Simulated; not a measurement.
# Ba15O16, r2SCAN: a self-consistent calculation at fixed positions

Program: an electronic-structure code (development build), plane waves with its own PAW datasets. The cell is a crystal's, with a point defect. It was generated, and needn't be a real material.

## Input

Lengths are in Å, energies in eV and positions fractional. Keys for the starting density, mixing and convergence are left out.

```yaml
crystal:
  lattice:
    - [-5.59120479, 5.59120479, 5.59120479]
    - [5.59120479, -5.59120479, 5.59120479]
    - [5.59120479, 5.59120479, -5.59120479]
  atoms:
    - { symbol: Ba, position: [0.0, 0.25, 0.75] }
    - { symbol: Ba, position: [0.0, 0.5, 0.5] }
    - { symbol: Ba, position: [0.0, 0.75, 0.25] }
    - { symbol: Ba, position: [0.25, 0.0, 0.75] }
    - { symbol: Ba, position: [0.25, 0.25, 0.5] }
    - { symbol: Ba, position: [0.25, 0.5, 0.25] }
    - { symbol: Ba, position: [0.25, 0.75, 0.0] }
    - { symbol: Ba, position: [0.5, 0.0, 0.5] }
    - { symbol: Ba, position: [0.5, 0.25, 0.25] }
    - { symbol: Ba, position: [0.5, 0.5, 0.0] }
    - { symbol: Ba, position: [0.5, 0.75, 0.75] }
    - { symbol: Ba, position: [0.75, 0.0, 0.25] }
    - { symbol: Ba, position: [0.75, 0.25, 0.0] }
    - { symbol: Ba, position: [0.75, 0.5, 0.75] }
    - { symbol: Ba, position: [0.75, 0.75, 0.5] }
    - { symbol: O, position: [0.5, 0.5, 0.5] }
    - { symbol: O, position: [0.5, 0.75, 0.25] }
    - { symbol: O, position: [0.5, 0.0, 0.0] }
    - { symbol: O, position: [0.5, 0.25, 0.75] }
    - { symbol: O, position: [0.75, 0.5, 0.25] }
    - { symbol: O, position: [0.738436685, 0.738436685, 0.0], spin: 0.3333 }
    - { symbol: O, position: [0.738436685, 0.0, 0.738436685], spin: 0.3333 }
    - { symbol: O, position: [0.75, 0.25, 0.5] }
    - { symbol: O, position: [0.0, 0.5, 0.0] }
    - { symbol: O, position: [0.0, 0.738436685, 0.738436685], spin: 0.3333 }
    - { symbol: O, position: [0.0, 0.0, 0.5] }
    - { symbol: O, position: [0.0, 0.261563315, 0.261563315], spin: 0.3333 }
    - { symbol: O, position: [0.25, 0.5, 0.75] }
    - { symbol: O, position: [0.25, 0.75, 0.5] }
    - { symbol: O, position: [0.261563315, 0.0, 0.261563315], spin: 0.3333 }
    - { symbol: O, position: [0.261563315, 0.261563315, 0.0], spin: 0.3333 }
kpoints:
  mp_grid: { grid: [3, 3, 3], shift: [0.5, 0.5, 0.5] }
magnetization:
  spin_polarized: true
scf:
  occupations: { method: fermi_dirac }
hamiltonian:
  pseudopotentials: { kind: paw }
  xc: r2scan
basis:
  ecutwfc: 500
```

## Result

- Free energy: -98603.5407 eV per cell, -3180.7594 eV per atom (its zero depends on the PAW datasets)
- Energy extrapolated to zero smearing: -98603.3791 eV per cell
- Valence electrons: 246
- k-points at the start of the run: 4
- Spin: collinear

Electrons near each atom are the smooth valence density's integral over a sphere (radii in Å: Ba 1.40, O 0.95). The spheres may overlap, only waves up to 11 Å⁻¹ are summed, and the values aren't ionic charges. The spin moments are the program's own, from other spheres that don't overlap.

| Atom | Electrons | Spin moment, μB |
|---|---|---|
| Ba 1 | 7.38 | 0.00 |
| Ba 2 | 7.41 | 0.02 |
| Ba 3 | 7.38 | 0.00 |
| Ba 4 | 7.38 | 0.00 |
| Ba 5 | 7.38 | 0.00 |
| Ba 6 | 7.38 | 0.00 |
| Ba 7 | 7.38 | 0.00 |
| Ba 8 | 7.41 | 0.02 |
| Ba 9 | 7.38 | 0.00 |
| Ba 10 | 7.41 | 0.02 |
| Ba 11 | 7.38 | 0.00 |
| Ba 12 | 7.38 | 0.00 |
| Ba 13 | 7.38 | 0.00 |
| Ba 14 | 7.38 | 0.00 |
| Ba 15 | 7.38 | 0.00 |
| O 16 | 5.60 | 0.00 |
| O 17 | 5.60 | 0.01 |
| O 18 | 5.60 | 0.00 |
| O 19 | 5.60 | 0.01 |
| O 20 | 5.60 | 0.01 |
| O 21 | 5.54 | 0.29 |
| O 22 | 5.54 | 0.29 |
| O 23 | 5.60 | 0.01 |
| O 24 | 5.60 | 0.00 |
| O 25 | 5.54 | 0.29 |
| O 26 | 5.60 | 0.00 |
| O 27 | 5.54 | 0.29 |
| O 28 | 5.60 | 0.01 |
| O 29 | 5.60 | 0.01 |
| O 30 | 5.54 | 0.29 |
| O 31 | 5.54 | 0.29 |

Long-wave Fourier components of the smooth valence density, as its integral over the cell times exp(-iG·r), in electrons:

| h k l | d, Å | Re | Im |
|---|---|---|---|
| 0 0 1 | 7.907 | -9.98 | 0.00 |
| 0 1 0 | 7.907 | -9.98 | 0.00 |
| 0 1 -1 | 7.907 | -9.98 | 0.00 |
| 1 0 0 | 7.907 | -9.98 | 0.00 |
| 1 0 -1 | 7.907 | -9.98 | 0.00 |
| 1 -1 0 | 7.907 | -9.98 | 0.00 |
| 1 1 -1 | 5.591 | -6.80 | 0.00 |
| 1 -1 1 | 5.591 | -6.80 | 0.00 |
| 1 -1 -1 | 5.591 | -6.80 | 0.00 |
| 0 1 1 | 4.565 | -7.33 | 0.00 |
| 0 1 -2 | 4.565 | -7.33 | 0.00 |
| 0 2 -1 | 4.565 | -7.33 | 0.00 |
| 1 0 1 | 4.565 | -7.33 | 0.00 |
| 1 0 -2 | 4.565 | -7.33 | 0.00 |

This state isn't known to be the ground state.
